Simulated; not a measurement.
# Ba4Cr2As4, a composed functional: a self-consistent calculation at fixed positions

Program: an electronic-structure code (development build), plane waves with its own PAW datasets. The cell is a known structure type with other elements put in, at an estimated volume. It was generated, and needn't be a real material.

## Input

Lengths are in Å, energies in eV and positions fractional. Keys for the starting density, mixing and convergence are left out.

```yaml
crystal:
  lattice:
    - [4.46492659, 0.0, 0.0]
    - [2.23246329, -8.46116255, 0.0]
    - [0.0, 0.0, -7.82942069]
  atoms:
    - { symbol: Ba, position: [0.29573, 0.40854, 0.3946] }
    - { symbol: Ba, position: [0.70427, 0.59146, 0.8946] }
    - { symbol: Ba, position: [0.46203, 0.07594, 0.72941] }
    - { symbol: Ba, position: [0.53797, 0.92406, 0.22941] }
    - { symbol: Cr, position: [0.09416, 0.81168, 0.58027] }
    - { symbol: Cr, position: [0.90584, 0.18832, 0.08027] }
    - { symbol: As, position: [0.06019, 0.87962, 0.92981] }
    - { symbol: As, position: [0.93981, 0.12038, 0.42981] }
    - { symbol: As, position: [0.329, 0.342, 0.99993] }
    - { symbol: As, position: [0.671, 0.658, 0.49993] }
kpoints:
  mp_grid: { grid: [4, 2, 3], shift: [0.5, 0.5, 0.5] }
magnetization:
  spin_polarized: false
scf:
  occupations: { method: fermi_dirac, width: 0.1353 }
  lower_state_search: "off"
hamiltonian:
  pseudopotentials: { kind: paw }
  xc: { exchange: r2scan, correlation: pbe }
basis:
  ecutwfc: 500
```

## Result

- Free energy: -50081.1201 eV per cell, -5008.1120 eV per atom (its zero depends on the PAW datasets)
- Energy extrapolated to zero smearing: -50080.8941 eV per cell
- Valence electrons: 128
- k-points at the start of the run: 8
- Spin: not polarised

Electrons near each atom are the smooth valence density's integral over a sphere (radii in Å: Ba 1.40, Cr 1.40, As 1.40). The spheres may overlap, only waves up to 11 Å⁻¹ are summed, and the values aren't ionic charges.

| Atom | Electrons |
|---|---|
| Ba 1 | 7.41 |
| Ba 2 | 7.41 |
| Ba 3 | 7.44 |
| Ba 4 | 7.44 |
| Cr 5 | 12.92 |
| Cr 6 | 12.92 |
| As 7 | 14.16 |
| As 8 | 14.16 |
| As 9 | 14.19 |
| As 10 | 14.19 |

Long-wave Fourier components of the smooth valence density, as its integral over the cell times exp(-iG·r), in electrons:

| h k l | d, Å | Re | Im |
|---|---|---|---|
| 0 1 0 | 8.461 | 16.0 | 0.00 |
| 0 1 1 | 5.747 | -17.2 | -18.8 |
| 0 1 -1 | 5.747 | 17.2 | -18.8 |
| 1 0 0 | 4.317 | 15.7 | 0.00 |
| 1 1 0 | 4.317 | 15.7 | 0.00 |
| 0 2 0 | 4.231 | -13.4 | 0.00 |
| 0 0 2 | 3.915 | 43.0 | 7.38 |
| 1 0 1 | 3.780 | 5.89 | -10.3 |
| 1 0 -1 | 3.780 | -5.89 | -10.3 |
| 1 1 1 | 3.780 | -5.89 | 10.3 |
| 1 1 -1 | 3.780 | 5.89 | 10.3 |
| 0 2 1 | 3.722 | -3.90 | 23.3 |
| 0 2 -1 | 3.722 | 3.90 | 23.3 |
| 0 1 2 | 3.553 | -7.33 | -3.24 |

This state isn't known to be the ground state.
